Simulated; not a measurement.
# CoRb2F6, r2SCAN: a self-consistent calculation at fixed positions

Program: an electronic-structure code (development build), plane waves with its own PAW datasets. The cell is a known structure type with other elements put in, at an estimated volume. It was generated, and needn't be a real material.

## Input

Lengths are in Å, energies in eV and positions fractional. Keys for the starting density, mixing and convergence are left out.

```yaml
crystal:
  lattice:
    - [0.0, 4.23669942, 4.23669942]
    - [4.23669942, 0.0, 4.23669942]
    - [4.23669942, 4.23669942, 0.0]
  atoms:
    - { symbol: Co, position: [0.0, 0.0, 0.0], spin: 5.0 }
    - { symbol: Rb, position: [0.25, 0.25, 0.25] }
    - { symbol: Rb, position: [0.75, 0.75, 0.75] }
    - { symbol: F, position: [0.785635154, 0.214364846, 0.214364846] }
    - { symbol: F, position: [0.214364846, 0.785635154, 0.785635154] }
    - { symbol: F, position: [0.214364846, 0.785635154, 0.214364846] }
    - { symbol: F, position: [0.785635154, 0.214364846, 0.785635154] }
    - { symbol: F, position: [0.214364846, 0.214364846, 0.785635154] }
    - { symbol: F, position: [0.785635154, 0.785635154, 0.214364846] }
kpoints:
  mp_grid: { grid: [4, 4, 4], shift: [0.0, 0.0, 0.0] }
magnetization:
  spin_polarized: true
scf:
  occupations: { method: fermi_dirac, width: 0.0119 }
hamiltonian:
  pseudopotentials: { kind: paw }
  xc: r2scan
basis:
  ecutwfc: 500
```

## Result

- Free energy: -16551.7906 eV per cell, -1839.0878 eV per atom (its zero depends on the PAW datasets)
- Energy extrapolated to zero smearing: -16551.7906 eV per cell
- Valence electrons: 77
- k-points at the start of the run: 36 (the crystal's symmetry wasn't imposed)
- Spin: collinear
- Total spin moment of the cell: about 1.0 μB

Electrons near each atom are the smooth valence density's integral over a sphere (radii in Å: Co 1.39, Rb 1.40, F 0.96). The spheres may overlap, only waves up to 11 Å⁻¹ are summed, and the values aren't ionic charges. The spin moments are the program's own, from other spheres that don't overlap.

| Atom | Electrons | Spin moment, μB |
|---|---|---|
| Co 1 | 18.43 | 0.85 |
| Rb 2 | 7.47 | 0.00 |
| Rb 3 | 7.47 | 0.00 |
| F 4 | 6.70 | 0.01 |
| F 5 | 6.70 | 0.01 |
| F 6 | 6.70 | 0.01 |
| F 7 | 6.70 | 0.01 |
| F 8 | 6.70 | 0.01 |
| F 9 | 6.70 | 0.01 |

Long-wave Fourier components of the smooth valence density, as its integral over the cell times exp(-iG·r), in electrons:

| h k l | d, Å | Re | Im |
|---|---|---|---|
| 0 0 1 | 4.892 | 23.2 | 0.00 |
| 0 1 0 | 4.892 | 23.1 | 0.00 |
| 1 0 0 | 4.892 | 23.1 | 0.00 |
| 1 1 1 | 4.892 | 23.1 | 0.00 |
| 0 1 1 | 4.237 | 16.0 | 0.00 |
| 1 0 1 | 4.237 | 16.0 | 0.00 |
| 1 1 0 | 4.237 | 16.0 | 0.00 |
| 0 1 -1 | 2.996 | 11.8 | 0.00 |
| 1 0 -1 | 2.996 | 11.8 | 0.00 |
| 1 1 2 | 2.996 | 11.8 | 0.00 |
| 1 2 1 | 2.996 | 11.7 | 0.00 |
| 1 -1 0 | 2.996 | 11.7 | 0.00 |
| 2 1 1 | 2.996 | 11.7 | 0.00 |
| 0 1 2 | 2.555 | 9.45 | 0.00 |

This state isn't known to be the ground state.
